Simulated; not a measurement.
# Lu2Si2O7SbMgCu, PBE: a self-consistent calculation at fixed positions

Program: an electronic-structure code (development build), plane waves with its own PAW datasets. The cell is a stack of two films. It was generated, and needn't be a real material.

## Input

Lengths are in Å, energies in eV and positions fractional. Keys for the starting density, mixing and convergence are left out.

```yaml
crystal:
  lattice:
    - [4.525624, 0.025027, -0.00127]
    - [0.665448, -6.439379, 0.087326]
    - [-0.002019, -0.098738, 7.264462]
  atoms:
    - { symbol: Lu, position: [0.667164, 0.07698, 0.293401] }
    - { symbol: Lu, position: [0.690412, 0.575056, 0.160559] }
    - { symbol: Si, position: [0.276414, 0.810273, 0.560707] }
    - { symbol: Si, position: [0.086618, 0.381062, 0.556551] }
    - { symbol: O, position: [0.168813, 0.592908, 0.545376] }
    - { symbol: O, position: [0.952916, 0.949904, 0.55675] }
    - { symbol: O, position: [0.393425, 0.187021, 0.560465] }
    - { symbol: O, position: [0.472773, 0.31899, 0.103935] }
    - { symbol: O, position: [0.903708, 0.838262, 0.112937] }
    - { symbol: O, position: [0.898888, 0.356667, 0.358642] }
    - { symbol: O, position: [0.435145, 0.811768, 0.347808] }
    - { symbol: Sb, position: [0.473947, 0.381568, 0.843683] }
    - { symbol: Mg, position: [0.509523, 0.869912, 0.8422] }
    - { symbol: Cu, position: [0.965051, 0.630471, 0.847888] }
kpoints:
  mp_grid: { grid: [4, 3, 3], shift: [0.0, 0.5, 0.5] }
magnetization:
  spin_polarized: false
scf:
  occupations: { method: gaussian, width: 0.0247 }
  lower_state_search: "off"
hamiltonian:
  pseudopotentials: { kind: paw }
  xc: pbe
basis:
  ecutwfc: 420
```

## Result

- Free energy: -49746.5536 eV per cell, -3553.3253 eV per atom (its zero depends on the PAW datasets)
- Energy extrapolated to zero smearing: -49746.5524 eV per cell
- Valence electrons: 144
- k-points at the start of the run: 19
- Spin: not polarised

Electrons near each atom are the smooth valence density's integral over a sphere (radii in Å: Lu 1.40, Si 1.40, O 0.95, Sb 1.40, Mg 1.40, Cu 1.40). The spheres may overlap, only waves up to 11 Å⁻¹ are summed, and the values aren't ionic charges.

| Atom | Electrons |
|---|---|
| Lu 1 | 23.05 |
| Lu 2 | 23.36 |
| Si 3 | 6.41 |
| Si 4 | 6.30 |
| O 5 | 6.19 |
| O 6 | 5.75 |
| O 7 | 5.68 |
| O 8 | 5.83 |
| O 9 | 5.62 |
| O 10 | 5.83 |
| O 11 | 5.82 |
| Sb 12 | 13.37 |
| Mg 13 | 9.03 |
| Cu 14 | 18.50 |

Long-wave Fourier components of the smooth valence density, as its integral over the cell times exp(-iG·r), in electrons:

| h k l | d, Å | Re | Im |
|---|---|---|---|
| 0 0 1 | 7.263 | 8.71 | -16.4 |
| 0 1 0 | 6.441 | -14.6 | 11.5 |
| 0 1 1 | 4.885 | -33.0 | 0.41 |
| 0 1 -1 | 4.755 | -15.0 | 25.2 |
| 1 0 0 | 4.504 | -17.5 | 33.0 |
| 1 1 0 | 3.873 | -14.0 | 21.0 |
| 1 0 -1 | 3.833 | -41.7 | 0.26 |
| 1 0 1 | 3.822 | 27.4 | 30.4 |
| 0 0 2 | 3.631 | -23.7 | 12.3 |
| 1 -1 0 | 3.533 | -6.87 | -18.2 |
| 1 1 1 | 3.436 | -18.2 | -11.9 |
| 1 1 -1 | 3.398 | 4.48 | 4.72 |
| 0 2 0 | 3.221 | 11.7 | -14.7 |
| 0 1 2 | 3.201 | -0.43 | 6.60 |

This state isn't known to be the ground state.
